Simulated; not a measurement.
# Er2Cl2O4H4, r2SCAN: a self-consistent calculation at fixed positions

Program: an electronic-structure code (development build), plane waves with its own PAW datasets. The cell is strained, with displaced atoms. It was generated, and needn't be a real material.

## Input

Lengths are in Å, energies in eV and positions fractional. Keys for the starting density, mixing and convergence are left out.

```yaml
crystal:
  lattice:
    - [6.180883, -0.040909, -0.056926]
    - [-0.023661, 3.593716, 0.002078]
    - [-1.896158, 0.015826, 6.335843]
  atoms:
    - { symbol: Er, position: [0.294354, 0.25447, 0.112461] }
    - { symbol: Er, position: [0.708013, 0.756689, 0.887986] }
    - { symbol: Cl, position: [0.2407, 0.749227, 0.429244] }
    - { symbol: Cl, position: [0.763442, 0.25647, 0.559308] }
    - { symbol: O, position: [0.101312, 0.760015, 0.911413] }
    - { symbol: O, position: [0.884285, 0.252171, 0.078922] }
    - { symbol: H, position: [0.134265, 0.753436, 0.771455] }
    - { symbol: H, position: [0.867815, 0.252959, 0.225418] }
    - { symbol: O, position: [0.55043, 0.749193, 0.161968] }
    - { symbol: O, position: [0.458548, 0.252396, 0.846052] }
    - { symbol: H, position: [0.663767, 0.75259, 0.303821] }
    - { symbol: H, position: [0.341571, 0.258096, 0.705282] }
kpoints:
  mp_grid: { grid: [3, 5, 3], shift: [0.0, 0.5, 0.0] }
magnetization:
  spin_polarized: false
scf:
  occupations: { method: fermi_dirac }
  lower_state_search: standard
hamiltonian:
  pseudopotentials: { kind: paw }
  xc: r2scan
basis:
  ecutwfc: 500
```

## Result

- Free energy: -28712.9469 eV per cell, -2392.7456 eV per atom (its zero depends on the PAW datasets)
- Energy extrapolated to zero smearing: -28712.5570 eV per cell
- Valence electrons: 86
- k-points at the start of the run: 23
- Spin: not polarised

Electrons near each atom are the smooth valence density's integral over a sphere (radii in Å: Er 1.40, Cl 1.28, O 0.95, H 0.66). The spheres may overlap, only waves up to 11 Å⁻¹ are summed, and the values aren't ionic charges.

| Atom | Electrons |
|---|---|
| Er 1 | 19.87 |
| Er 2 | 19.91 |
| Cl 3 | 6.26 |
| Cl 4 | 6.25 |
| O 5 | 5.87 |
| O 6 | 5.89 |
| H 7 | 0.96 |
| H 8 | 0.96 |
| O 9 | 5.90 |
| O 10 | 5.90 |
| H 11 | 0.99 |
| H 12 | 0.98 |

Long-wave Fourier components of the smooth valence density, as the integral over the cell of the density times exp(-iG·r), in electrons:

| h k l | d, Å | Re | Im |
|---|---|---|---|
| 0 0 1 | 6.318 | 34.3 | -0.29 |
| 1 0 0 | 5.905 | -11.2 | 0.79 |
| 1 0 -1 | 5.137 | 12.8 | -0.21 |
| 1 0 1 | 3.791 | -22.1 | 1.02 |
| 0 1 0 | 3.594 | 0.15 | -0.02 |
| 1 0 -2 | 3.208 | 21.7 | 0.44 |
| 0 0 2 | 3.159 | 9.03 | 0.86 |
| 0 1 1 | 3.125 | -12.6 | 0.50 |
| 0 1 -1 | 3.122 | 13.5 | -1.03 |
| 1 -1 0 | 3.087 | 18.1 | 0.21 |
| 1 1 0 | 3.053 | -17.5 | 1.11 |
| 2 0 -1 | 3.042 | -16.3 | -0.48 |
| 1 -1 -1 | 2.961 | 16.9 | 0.06 |
| 2 0 0 | 2.952 | -22.4 | 0.29 |

This state isn't known to be the ground state. Spin polarisation was switched off, and a magnetic state may lie much lower.
